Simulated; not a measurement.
# Li2Sb4Se8Cl2, a composed functional: a self-consistent calculation at fixed positions

Program: an electronic-structure code (development build), plane waves with its own PAW datasets. The cell is a known structure type with other elements put in, at an estimated volume. It was generated, and needn't be a real material.

## Input

Lengths are in Å, energies in eV and positions fractional. Keys for the starting density, mixing and convergence are left out.

```yaml
crystal:
  lattice:
    - [0.0, 3.855562, 0.0]
    - [9.94769, -1.927781, 0.0]
    - [-4.595626, 1.927781, -10.172598]
  atoms:
    - { symbol: Li, position: [0.16236, 0.88522, 0.5605] }
    - { symbol: Li, position: [0.83764, 0.11478, 0.4395] }
    - { symbol: Sb, position: [0.45245, 0.68286, 0.77796] }
    - { symbol: Sb, position: [0.54755, 0.31714, 0.22204] }
    - { symbol: Sb, position: [0.79851, 0.69173, 0.09471] }
    - { symbol: Sb, position: [0.20149, 0.30827, 0.90529] }
    - { symbol: Se, position: [0.18214, 0.49788, 0.1336] }
    - { symbol: Se, position: [0.81786, 0.50212, 0.8664] }
    - { symbol: Se, position: [0.40261, 0.82457, 0.01935] }
    - { symbol: Se, position: [0.59739, 0.17543, 0.98065] }
    - { symbol: Se, position: [0.03729, 0.85728, 0.7827] }
    - { symbol: Se, position: [0.96271, 0.14272, 0.2173] }
    - { symbol: Cl, position: [0.60543, 0.68056, 0.4697] }
    - { symbol: Cl, position: [0.39457, 0.31944, 0.5303] }
    - { symbol: Se, position: [0.28816, 0.92494, 0.34862] }
    - { symbol: Se, position: [0.71184, 0.07506, 0.65138] }
kpoints:
  mp_grid: { grid: [5, 2, 2], shift: [0.0, 0.0, 0.5] }
magnetization:
  spin_polarized: false
scf:
  occupations: { method: fermi_dirac }
  lower_state_search: "off"
hamiltonian:
  pseudopotentials: { kind: paw }
  xc:
    exchange: { pbe: { weight: 1.0, kappa: 0.584, mu: 0.1244 } }
    correlation: lda
basis:
  ecutwfc: 420
```

## Result

- Free energy: -72025.0678 eV per cell, -4501.5667 eV per atom (its zero depends on the PAW datasets)
- Energy extrapolated to zero smearing: -72024.8470 eV per cell
- Valence electrons: 208
- k-points at the start of the run: 10
- Spin: not polarised

Electrons near each atom are the smooth valence density's integral over a sphere (radii in Å: Li 1.40, Sb 1.40, Se 1.40, Cl 1.28). The spheres may overlap, only waves up to 11 Å⁻¹ are summed, and the values aren't ionic charges.

| Atom | Electrons |
|---|---|
| Li 1 | 2.79 |
| Li 2 | 2.79 |
| Sb 3 | 13.12 |
| Sb 4 | 13.12 |
| Sb 5 | 13.09 |
| Sb 6 | 13.09 |
| Se 7 | 15.13 |
| Se 8 | 15.13 |
| Se 9 | 15.15 |
| Se 10 | 15.15 |
| Se 11 | 15.04 |
| Se 12 | 15.04 |
| Cl 13 | 6.13 |
| Cl 14 | 6.13 |
| Se 15 | 14.78 |
| Se 16 | 14.78 |

Long-wave Fourier components of the smooth valence density, as its integral over the cell times exp(-iG·r), in electrons:

| h k l | d, Å | Re | Im |
|---|---|---|---|
| 0 0 1 | 10.173 | 49.3 | 0.00 |
| 0 1 0 | 9.066 | 6.71 | 0.00 |
| 0 1 -1 | 8.804 | -8.66 | 0.00 |
| 0 1 1 | 5.702 | -41.8 | 0.00 |
| 0 1 -2 | 5.508 | -1.31 | 0.00 |
| 0 0 2 | 5.086 | -10.0 | 0.00 |
| 0 2 -1 | 4.970 | -19.6 | 0.00 |
| 0 2 0 | 4.533 | -17.7 | 0.00 |
| 0 2 -2 | 4.402 | 11.2 | 0.00 |
| 0 1 2 | 3.816 | -7.26 | 0.00 |
| 1 0 0 | 3.766 | -10.4 | 0.00 |
| 1 -1 1 | 3.766 | -10.4 | 0.00 |
| 0 1 -3 | 3.718 | -13.0 | 0.00 |
| 1 0 1 | 3.652 | -11.0 | 0.00 |

This state isn't known to be the ground state.
